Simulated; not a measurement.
# LaAg2, PBE: a self-consistent calculation at fixed positions

Program: an electronic-structure code (development build), plane waves with its own PAW datasets. The cell is a known structure type with other elements put in, then strained and with its atoms displaced. It was generated, and needn't be a real material.

## Input

Lengths are in Å, energies in eV and positions fractional. Keys for the starting density, mixing and convergence are left out.

```yaml
crystal:
  lattice:
    - [2.312636, 4.003365, -0.00107]
    - [-2.309423, 4.00151, 0.002326]
    - [-0.002493, 0.000532, 3.396206]
  atoms:
    - { symbol: La, position: [0.129641, 0.930347, 0.03617] }
    - { symbol: Ag, position: [0.272707, 0.399305, 0.498817] }
    - { symbol: Ag, position: [0.712202, 0.608043, 0.553613] }
kpoints:
  mp_grid: { grid: [5, 5, 5], shift: [0.0, 0.5, 0.5] }
magnetization:
  spin_polarized: false
scf:
  occupations: { method: fermi_dirac }
  lower_state_search: "off"
hamiltonian:
  pseudopotentials: { kind: paw }
  xc: pbe
basis:
  ecutwfc: 420
```

## Result

- Free energy: -21429.8336 eV per cell, -7143.2779 eV per atom (its zero depends on the PAW datasets)
- Energy extrapolated to zero smearing: -21429.7955 eV per cell
- Valence electrons: 49
- k-points at the start of the run: 63
- Spin: not polarised

Electrons near each atom are the smooth valence density's integral over a sphere (radii in Å: La 1.40, Ag 1.40). The spheres may overlap, only waves up to 11 Å⁻¹ are summed, and the values aren't ionic charges.

| Atom | Electrons |
|---|---|
| La 1 | 8.44 |
| Ag 2 | 18.52 |
| Ag 3 | 18.46 |

Long-wave Fourier components of the smooth valence density, as its integral over the cell times exp(-iG·r), in electrons:

| h k l | d, Å | Re | Im |
|---|---|---|---|
| 1 0 0 | 4.004 | -1.54 | -4.63 |
| 1 1 0 | 4.002 | -7.81 | -2.54 |
| 0 1 0 | 4.001 | -18.2 | 3.11 |
| 0 0 1 | 3.396 | -21.9 | 3.34 |
| 1 0 -1 | 2.591 | 10.2 | 0.03 |
| 0 1 1 | 2.591 | 17.7 | -2.22 |
| 1 1 1 | 2.590 | 15.6 | -3.53 |
| 1 1 -1 | 2.589 | 9.27 | 0.78 |
| 1 0 1 | 2.589 | 1.91 | -2.62 |
| 0 1 -1 | 2.587 | 21.9 | 4.58 |
| 2 1 0 | 2.312 | 19.8 | -0.75 |
| 1 -1 0 | 2.311 | 15.5 | -1.08 |
| 1 2 0 | 2.310 | 20.1 | 0.15 |
| 2 0 0 | 2.002 | -15.5 | -2.96 |

This state isn't known to be the ground state.
